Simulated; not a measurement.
# Cu3NbS4, a composed functional +U: a self-consistent calculation at fixed positions

Program: an electronic-structure code (development build), plane waves with its own PAW datasets. The cell is a slab in vacuum. It was generated, and needn't be a real material.

## Input

Lengths are in Å, energies in eV and positions fractional. Keys for the starting density, mixing and convergence are left out.

```yaml
crystal:
  lattice:
    - [5.586934, 0.0, 0.0]
    - [-0.056321, -5.558847, 0.0]
    - [0.0, 0.0, 21.44186514]
  atoms:
    - { symbol: Cu, position: [0.49837, 0.98004, 0.60357926], spin: 1.0 }
    - { symbol: Cu, position: [0.998175, 0.023092, 0.46942563], spin: 1.0 }
    - { symbol: Cu, position: [0.039769, 0.473429, 0.59343955], spin: 1.0 }
    - { symbol: Nb, position: [0.005548, 0.003946, 0.60268732], spin: 1.0 }
    - { symbol: S, position: [0.242383, 0.231348, 0.40833001] }
    - { symbol: S, position: [0.228521, 0.729485, 0.52727407] }
    - { symbol: S, position: [0.75355, 0.271707, 0.53235109] }
    - { symbol: S, position: [0.769647, 0.759367, 0.39642074] }
kpoints:
  mp_grid: { grid: [3, 3, 1], shift: [0.0, 0.0, 0.0] }
magnetization:
  spin_polarized: true
scf:
  occupations: { method: fermi_dirac }
hamiltonian:
  pseudopotentials: { kind: paw }
  xc: { exchange: rpbe, correlation: lda }
  hubbard:
    projectors: all-electron-ortho-atomic
    sites:
      - { species: Cu, l: d, u_eff: 1.09 }
      - { species: Nb, l: d, u_eff: 1.35 }
efield:
  axis: 3
  dipole_correction: true
  amplitude: 0.005
basis:
  ecutwfc: 420
```

## Result

- Free energy: -28275.7248 eV per cell, -3534.4656 eV per atom (its zero depends on the PAW datasets)
- Energy extrapolated to zero smearing: -28275.6111 eV per cell
- Valence electrons: 94
- k-points at the start of the run: 5
- Spin: collinear
- Total spin moment of the cell: about 5.4 μB

Electrons near each atom are the smooth valence density's integral over a sphere (radii in Å: Cu 1.40, Nb 1.40, S 1.32). The spheres may overlap, only waves up to 11 Å⁻¹ are summed, and the values aren't ionic charges. The spin moments are the program's own, from other spheres that don't overlap.

| Atom | Electrons | Spin moment, μB |
|---|---|---|
| Cu 1 | 18.20 | 0.04 |
| Cu 2 | 18.57 | 0.23 |
| Cu 3 | 18.51 | 0.02 |
| Nb 4 | 11.15 | 1.38 |
| S 5 | 4.97 | 0.74 |
| S 6 | 5.29 | -0.04 |
| S 7 | 5.26 | -0.02 |
| S 8 | 4.86 | 1.02 |

Long-wave Fourier components of the smooth valence density, as its integral over the cell times exp(-iG·r), in electrons:

| h k l | d, Å | Re | Im |
|---|---|---|---|
| 0 0 1 | 21.442 | -80.7 | 21.3 |
| 0 0 2 | 10.721 | 46.8 | -33.2 |
| 0 0 3 | 7.147 | -6.96 | 30.7 |
| 1 0 0 | 5.587 | 28.6 | -4.65 |
| 0 1 0 | 5.559 | 27.2 | -3.50 |
| 1 0 1 | 5.406 | -23.8 | 5.28 |
| 1 0 -1 | 5.406 | -29.5 | 2.77 |
| 0 1 1 | 5.381 | -23.4 | 6.65 |
| 0 1 -1 | 5.381 | -24.2 | 0.36 |
| 0 0 4 | 5.361 | -23.5 | -15.3 |
| 1 0 2 | 4.954 | 16.9 | -3.67 |
| 1 0 -2 | 4.954 | 25.6 | -0.92 |
| 0 1 2 | 4.935 | 15.2 | -6.20 |
| 0 1 -2 | 4.935 | 16.0 | -0.55 |

This state isn't known to be the ground state.
